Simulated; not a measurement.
# GdPdAl3, a composed functional: a self-consistent calculation at fixed positions

Program: an electronic-structure code (development build), plane waves with its own PAW datasets. The cell is a crystal's, with a point defect. It was generated, and needn't be a real material.

## Input

Lengths are in Å, energies in eV and positions fractional. Keys for the starting density, mixing and convergence are left out.

```yaml
crystal:
  lattice:
    - [5.312006, -0.030717, 0.074896]
    - [-2.682605, 4.626861, 0.104134]
    - [0.058253, 0.127155, 4.102645]
  atoms:
    - { symbol: Gd, position: [0.984989, 0.952517, 0.006608] }
    - { symbol: Pd, position: [0.594229, 0.2818, 0.987118] }
    - { symbol: Al, position: [0.483993, 0.983744, 0.499278] }
    - { symbol: Al, position: [0.484745, 0.554383, 0.49634] }
    - { symbol: Al, position: [0.981783, 0.487632, 0.349548] }
kpoints:
  mp_grid: { grid: [4, 4, 5], shift: [0.0, 0.5, 0.5] }
magnetization:
  spin_polarized: false
scf:
  occupations: { method: fermi_dirac, width: 0.0206 }
  lower_state_search: "off"
hamiltonian:
  pseudopotentials: { kind: paw }
  xc: { exchange: { slater: 0.27, b88: 0.73 }, correlation: pbe }
basis:
  ecutwfc: 420
```

## Result

- Free energy: -17796.8948 eV per cell, -3559.3790 eV per atom (its zero depends on the PAW datasets)
- Energy extrapolated to zero smearing: -17796.8524 eV per cell
- Valence electrons: 45
- k-points at the start of the run: 40
- Spin: not polarised

Electrons near each atom are the smooth valence density's integral over a sphere (radii in Å: Gd 1.40, Pd 1.40, Al 1.40). The spheres may overlap, only waves up to 11 Å⁻¹ are summed, and the values aren't ionic charges.

| Atom | Electrons |
|---|---|
| Gd 1 | 15.89 |
| Pd 2 | 17.56 |
| Al 3 | 2.39 |
| Al 4 | 2.20 |
| Al 5 | 2.24 |

Long-wave Fourier components of the smooth valence density, as its integral over the cell times exp(-iG·r), in electrons:

| h k l | d, Å | Re | Im |
|---|---|---|---|
| 1 -1 0 | 4.626 | 6.23 | -15.9 |
| 0 1 0 | 4.605 | 8.90 | -9.84 |
| 1 0 0 | 4.575 | -0.06 | 9.43 |
| 0 0 1 | 4.096 | 23.9 | -0.51 |
| 0 1 1 | 3.159 | 9.45 | -9.01 |
| 1 0 1 | 3.139 | 1.33 | 6.06 |
| 1 -1 -1 | 3.076 | 5.59 | -13.0 |
| 1 -1 1 | 3.057 | 7.04 | -13.7 |
| 1 0 -1 | 2.970 | 1.87 | 9.05 |
| 0 1 -1 | 2.970 | 6.82 | -8.23 |
| 1 -2 0 | 2.673 | 18.4 | -6.74 |
| 2 -1 0 | 2.655 | 17.9 | 4.54 |
| 1 1 0 | 2.643 | 15.7 | 10.7 |
| 2 -2 0 | 2.313 | 0.99 | 3.06 |

This state isn't known to be the ground state.
